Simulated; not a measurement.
# AuSm, r2SCAN: a self-consistent calculation at fixed positions

Program: an electronic-structure code (development build), plane waves with its own PAW datasets. The system is an isolated atom, molecule or cluster in a periodic box.

## Input

Lengths are in Å, energies in eV and positions fractional. Keys for the starting density, mixing and convergence are left out.

```yaml
crystal:
  lattice:
    - [10.809396, 0.0, 0.0]
    - [0.0, 11.352481, 0.0]
    - [0.0, 0.0, 15.353084]
  atoms:
    - { symbol: Au, position: [0.488005773, 0.508346317, 0.654151486], spin: 1.0 }
    - { symbol: Sm, position: [0.511994227, 0.491653683, 0.345848514], spin: 6.0 }
kpoints:
  mp_grid: { grid: [1, 1, 1], shift: [0.0, 0.0, 0.0] }
magnetization:
  spin_polarized: true
scf:
  occupations: { method: fermi_dirac, width: 0.0257 }
hamiltonian:
  pseudopotentials: { kind: paw }
  xc: r2scan
basis:
  ecutwfc: 500
```

## Result

- Free energy: -21416.8491 eV per cell, -10708.4245 eV per atom (its zero depends on the PAW datasets)
- Energy extrapolated to zero smearing: -21416.8420 eV per cell
- Valence electrons: 35
- k-points at the start of the run: 1
- Spin: collinear
- Total spin moment of the cell: about 7.2 μB

Electrons near each atom are the smooth valence density's integral over a sphere (radii in Å: Au 1.40, Sm 1.40). The spheres may overlap, only waves up to 11 Å⁻¹ are summed, and the values aren't ionic charges. The spin moments are the program's own, from other spheres that don't overlap.

| Atom | Electrons | Spin moment, μB |
|---|---|---|
| Au 1 | 17.68 | 0.23 |
| Sm 2 | 13.66 | 6.52 |

Long-wave Fourier components of the smooth valence density, as its integral over the cell times exp(-iG·r), in electrons:

| h k l | d, Å | Re | Im |
|---|---|---|---|
| 0 0 1 | 15.353 | -19.4 | 3.36 |
| 0 1 0 | 11.352 | -33.4 | 0.21 |
| 1 0 0 | 10.809 | -33.2 | -0.31 |
| 0 1 1 | 9.128 | 17.1 | -3.45 |
| 0 1 -1 | 9.128 | 19.9 | 3.20 |
| 1 0 1 | 8.838 | 20.4 | -3.14 |
| 1 0 -1 | 8.838 | 16.4 | 3.50 |
| 1 1 0 | 7.828 | 31.8 | 0.09 |
| 1 -1 0 | 7.828 | 31.6 | 0.51 |
| 0 0 2 | 7.676 | -11.3 | -3.88 |
| 1 1 1 | 6.974 | -18.2 | 3.22 |
| 1 1 -1 | 6.974 | -17.1 | -3.33 |
| 1 -1 1 | 6.974 | -20.8 | 2.96 |
| 1 -1 -1 | 6.974 | -14.3 | -3.55 |

This state isn't known to be the ground state.
